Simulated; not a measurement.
# K2PtIr2, r2SCAN: a self-consistent calculation at fixed positions

Program: an electronic-structure code (development build), plane waves with its own PAW datasets. The cell is a known structure type with other elements put in, at an estimated volume. It was generated, and needn't be a real material.

## Input

Lengths are in Å, energies in eV and positions fractional. Keys for the starting density, mixing and convergence are left out.

```yaml
crystal:
  lattice:
    - [0.0, 0.0, 3.464937]
    - [4.521791, -3.416679, 1.732468]
    - [4.521791, 3.416679, -1.732468]
  atoms:
    - { symbol: K, position: [0.5, 0.692, 0.692] }
    - { symbol: K, position: [0.5, 0.308, 0.308] }
    - { symbol: Pt, position: [0.0, 0.0, 0.0] }
    - { symbol: Ir, position: [0.716, 0.784, 0.216] }
    - { symbol: Ir, position: [0.284, 0.216, 0.784] }
kpoints:
  mp_grid: { grid: [6, 4, 4], shift: [0.5, 0.5, 0.5] }
magnetization:
  spin_polarized: false
scf:
  occupations: { method: methfessel_paxton, width: 0.068 }
  lower_state_search: "off"
hamiltonian:
  pseudopotentials: { kind: paw }
  xc: r2scan
basis:
  ecutwfc: 500
```

## Result

- Free energy: -39512.9849 eV per cell, -7902.5970 eV per atom (its zero depends on the PAW datasets)
- Energy extrapolated to zero smearing: -39512.9847 eV per cell
- Valence electrons: 70
- k-points at the start of the run: 30
- Spin: not polarised

Electrons near each atom are the smooth valence density's integral over a sphere (radii in Å: K 1.40, Pt 1.40, Ir 1.40). The spheres may overlap, only waves up to 11 Å⁻¹ are summed, and the values aren't ionic charges.

| Atom | Electrons |
|---|---|
| K 1 | 7.97 |
| K 2 | 7.97 |
| Pt 3 | 17.96 |
| Ir 4 | 16.38 |
| Ir 5 | 16.38 |

Long-wave Fourier components of the smooth valence density, as its integral over the cell times exp(-iG·r), in electrons:

| h k l | d, Å | Re | Im |
|---|---|---|---|
| 0 0 1 | 5.452 | 16.2 | 0.00 |
| 0 1 0 | 5.452 | 16.2 | 0.00 |
| 0 1 1 | 4.522 | 30.7 | 0.00 |
| 0 1 -1 | 3.417 | 2.86 | 0.00 |
| 1 0 -1 | 3.236 | -6.32 | 0.00 |
| 1 1 0 | 3.236 | -6.32 | 0.00 |
| 1 1 -1 | 3.090 | -3.55 | 0.00 |
| 1 0 0 | 3.090 | -3.55 | 0.00 |
| 0 1 2 | 2.758 | 22.0 | 0.00 |
| 0 2 1 | 2.758 | 22.0 | 0.00 |
| 0 0 2 | 2.726 | -13.3 | 0.00 |
| 0 2 0 | 2.726 | -13.3 | 0.00 |
| 1 0 -2 | 2.551 | 11.9 | 0.00 |
| 1 1 1 | 2.551 | 11.9 | 0.00 |

This state isn't known to be the ground state.
